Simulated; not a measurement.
# ZrNi3B2, HSE06: a self-consistent calculation at fixed positions

Program: an electronic-structure code (development build), plane waves with its own PAW datasets. The cell is a known structure type with other elements put in, then strained and with its atoms displaced. It was generated, and needn't be a real material.

## Input

Lengths are in Å, energies in eV and positions fractional. Keys for the starting density, mixing and convergence are left out.

```yaml
crystal:
  lattice:
    - [2.375504, 4.087147, -0.008546]
    - [-2.346044, 4.070139, -0.014065]
    - [0.003454, -0.008169, 2.964414]
  atoms:
    - { symbol: Zr, position: [0.005487, 0.995381, 0.982268] }
    - { symbol: Ni, position: [0.50193, 0.512821, 0.48486] }
    - { symbol: Ni, position: [0.504222, 0.983434, 0.511224] }
    - { symbol: Ni, position: [0.989038, 0.492968, 0.501103] }
    - { symbol: B, position: [0.321638, 0.341597, 0.000435] }
    - { symbol: B, position: [0.661787, 0.674947, 0.984851] }
kpoints:
  mp_grid: { grid: [3, 3, 4], shift: [0, 0, 0] }
magnetization:
  spin_polarized: false
scf:
  occupations: { method: gaussian, width: 0.0934 }
hamiltonian:
  pseudopotentials: { kind: paw }
  xc: hse06
basis:
  ecutwfc: 420
```

## Result

The hybrid ran on the mesh above. Its free energy and density were then corrected to a 5×5×6 mesh, by adding the change that a PBE run showed between the two meshes.

- Free energy: -22012.8785 eV per cell, -3668.8131 eV per atom (its zero depends on the PAW datasets)
- Valence electrons: 72
- k-points at the start of the run: 19
- Spin: not polarised

Electrons near each atom are the smooth valence density's integral over a sphere (radii in Å: Zr 1.40, Ni 1.38, B 1.15). The spheres may overlap, only waves up to 11 Å⁻¹ are summed, and the values aren't ionic charges.

| Atom | Electrons |
|---|---|
| Zr 1 | 10.19 |
| Ni 2 | 18.88 |
| Ni 3 | 18.91 |
| Ni 4 | 18.89 |
| B 5 | 3.12 |
| B 6 | 3.44 |

Long-wave Fourier components of the smooth valence density, as its integral over the cell times exp(-iG·r), in electrons:

| h k l | d, Å | Re | Im |
|---|---|---|---|
| 1 0 0 | 4.099 | -9.36 | 1.28 |
| 1 1 0 | 4.079 | -9.40 | -4.42 |
| 0 1 0 | 4.074 | -9.42 | 2.51 |
| 0 0 1 | 2.964 | -32.3 | 0.55 |
| 1 1 -1 | 2.404 | 15.3 | 5.05 |
| 1 0 -1 | 2.403 | 15.4 | -2.29 |
| 0 1 -1 | 2.402 | 15.5 | -3.86 |
| 1 0 1 | 2.401 | 15.3 | -0.67 |
| 1 1 1 | 2.392 | 15.3 | 1.71 |
| 0 1 1 | 2.391 | 15.2 | 0.85 |
| 2 1 0 | 2.364 | -5.76 | -0.38 |
| 1 -1 0 | 2.361 | -5.94 | 2.01 |
| 1 2 0 | 2.349 | -5.79 | 1.75 |
| 2 0 0 | 2.050 | 34.7 | 0.30 |

This state isn't known to be the ground state.
